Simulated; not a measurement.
# F6CuSn, PBE +U: a self-consistent calculation at fixed positions

Program: an electronic-structure code (development build), plane waves with its own PAW datasets. The cell is strained, with displaced atoms. It was generated, and needn't be a real material.

## Input

Lengths are in Å, energies in eV and positions fractional. Keys for the starting density, mixing and convergence are left out.

```yaml
crystal:
  lattice:
    - [2.524832, 4.561434, 0.023941]
    - [-2.569363, 4.587144, 0.095231]
    - [-2.618537, 1.5994, 4.505704]
  atoms:
    - { symbol: F, position: [0.433568, 0.548539, 0.25334] }
    - { symbol: F, position: [0.991451, 0.185174, 0.247453] }
    - { symbol: F, position: [0.814806, 0.787836, 0.258847] }
    - { symbol: F, position: [0.577587, 0.451908, 0.746833] }
    - { symbol: F, position: [0.960873, 0.832487, 0.771625] }
    - { symbol: F, position: [0.189548, 0.22629, 0.757775] }
    - { symbol: Cu, position: [0.516116, 0.988776, 0.521304] }
    - { symbol: Sn, position: [0.006302, 0.982825, 0.007659] }
kpoints:
  mp_grid: { grid: [4, 5, 4], shift: [0.5, 0.0, 0.5] }
magnetization:
  spin_polarized: true
scf:
  occupations: { method: fermi_dirac, width: 0.0194 }
hamiltonian:
  pseudopotentials: { kind: paw }
  xc: pbe
  hubbard:
    projectors: all-electron-atomic
    sites: [{ species: Cu, l: d, u_eff: 4.89 }]
total_charge: 2
basis:
  ecutwfc: 420
```

## Result

- Free energy: -17501.2819 eV per cell, -2187.6602 eV per atom (its zero depends on the PAW datasets)
- Energy extrapolated to zero smearing: -17501.2779 eV per cell
- Valence electrons: 73
- k-points at the start of the run: 40
- Spin: collinear
- Total spin moment of the cell: about 3.0 μB

Electrons near each atom are the smooth valence density's integral over a sphere (radii in Å: F 0.96, Cu 1.40, Sn 1.40). The spheres may overlap, only waves up to 11 Å⁻¹ are summed, and the values aren't ionic charges. The spin moments are the program's own, from other spheres that don't overlap.

| Atom | Electrons | Spin moment, μB |
|---|---|---|
| F 1 | 6.57 | 0.28 |
| F 2 | 6.45 | 0.49 |
| F 3 | 6.60 | 0.28 |
| F 4 | 6.53 | 0.35 |
| F 5 | 6.60 | 0.26 |
| F 6 | 6.53 | 0.33 |
| Cu 7 | 17.36 | 0.90 |
| Sn 8 | 13.07 | 0.00 |

Eigenvalues of the Hubbard occupation matrices (spin up; spin down):

- Cu 7 3d: 0.99 0.99 0.99 0.99 0.99; 0.18 0.97 0.99 0.99 0.99

Long-wave Fourier components of the smooth valence density, as its integral over the cell times exp(-iG·r), in electrons:

| h k l | d, Å | Re | Im |
|---|---|---|---|
| 0 0 1 | 4.448 | -5.16 | 1.64 |
| 1 1 0 | 4.291 | 0.32 | 1.81 |
| 0 1 1 | 4.285 | -0.48 | 1.68 |
| 1 0 0 | 4.191 | -0.19 | 3.38 |
| 1 1 1 | 3.820 | 22.0 | -3.48 |
| 1 0 -1 | 3.711 | 21.0 | 0.33 |
| 0 1 0 | 3.649 | 20.6 | 1.76 |
| 0 1 2 | 2.723 | 22.6 | -1.38 |
| 1 1 -1 | 2.661 | 23.0 | 3.81 |
| 1 0 1 | 2.650 | 25.1 | -4.19 |
| 1 2 1 | 2.627 | 7.56 | 0.80 |
| 2 1 0 | 2.605 | 6.65 | 0.28 |
| 1 -1 -1 | 2.546 | 7.75 | -2.85 |
| 1 1 2 | 2.332 | -11.7 | 2.67 |

This state isn't known to be the ground state.
